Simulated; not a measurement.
# Cu2P2Na4, revPBE: a self-consistent calculation at fixed positions

Program: an electronic-structure code (development build), plane waves with its own PAW datasets. The cell is strained, with displaced atoms. It was generated, and needn't be a real material.

## Input

Lengths are in Å, energies in eV and positions fractional. Keys for the starting density, mixing and convergence are left out.

```yaml
crystal:
  lattice:
    - [4.294982, 3.505343, 0.008581]
    - [4.28888, -3.497763, -0.004613]
    - [-0.002426, -0.010018, -5.288288]
  atoms:
    - { symbol: Cu, position: [0.459536, 0.557874, 0.994007] }
    - { symbol: Cu, position: [0.461603, 0.506479, 0.503857] }
    - { symbol: P, position: [0.199209, 0.793692, 0.784717] }
    - { symbol: P, position: [0.736144, 0.268136, 0.265046] }
    - { symbol: Na, position: [0.67814, 0.025626, 0.709369] }
    - { symbol: Na, position: [0.268125, 0.025663, 0.255763] }
    - { symbol: Na, position: [0.947366, 0.70298, 0.203888] }
    - { symbol: Na, position: [0.00457, 0.280347, 0.731089] }
kpoints:
  mp_grid: { grid: [4, 4, 4], shift: [0.0, 0.0, 0.5] }
magnetization:
  spin_polarized: false
scf:
  occupations: { method: gaussian, width: 0.0854 }
  lower_state_search: "off"
hamiltonian:
  pseudopotentials: { kind: paw }
  xc: revpbe
basis:
  ecutwfc: 420
```

## Result

- Free energy: -20729.4104 eV per cell, -2591.1763 eV per atom (its zero depends on the PAW datasets)
- Energy extrapolated to zero smearing: -20729.4104 eV per cell
- Valence electrons: 84
- k-points at the start of the run: 32
- Spin: not polarised

Electrons near each atom are the smooth valence density's integral over a sphere (radii in Å: Cu 1.40, P 1.39, Na 1.40). The spheres may overlap, only waves up to 11 Å⁻¹ are summed, and the values aren't ionic charges.

| Atom | Electrons |
|---|---|
| Cu 1 | 18.75 |
| Cu 2 | 18.60 |
| P 3 | 4.77 |
| P 4 | 4.57 |
| Na 5 | 8.31 |
| Na 6 | 8.31 |
| Na 7 | 8.33 |
| Na 8 | 8.32 |

Long-wave Fourier components of the smooth valence density, as the integral over the cell of the density times exp(-iG·r), in electrons:

| h k l | d, Å | Re | Im |
|---|---|---|---|
| 1 0 0 | 5.431 | -21.7 | -6.72 |
| 0 1 0 | 5.422 | -21.1 | 4.02 |
| 0 0 1 | 5.288 | -0.50 | 1.01 |
| 1 1 0 | 4.292 | 28.8 | 0.27 |
| 1 0 -1 | 3.796 | 7.62 | -0.28 |
| 0 1 1 | 3.790 | 6.80 | 9.61 |
| 1 0 1 | 3.782 | -3.25 | -3.23 |
| 0 1 -1 | 3.781 | -9.30 | 8.52 |
| 1 -1 0 | 3.502 | 18.3 | 10.0 |
| 1 1 -1 | 3.334 | 1.21 | -6.92 |
| 1 1 1 | 3.331 | -1.10 | -0.41 |
| 1 -1 -1 | 2.925 | 23.1 | 4.55 |
| 1 -1 1 | 2.914 | -25.4 | -3.73 |
| 2 0 0 | 2.716 | 23.2 | 12.2 |

This state isn't known to be the ground state.
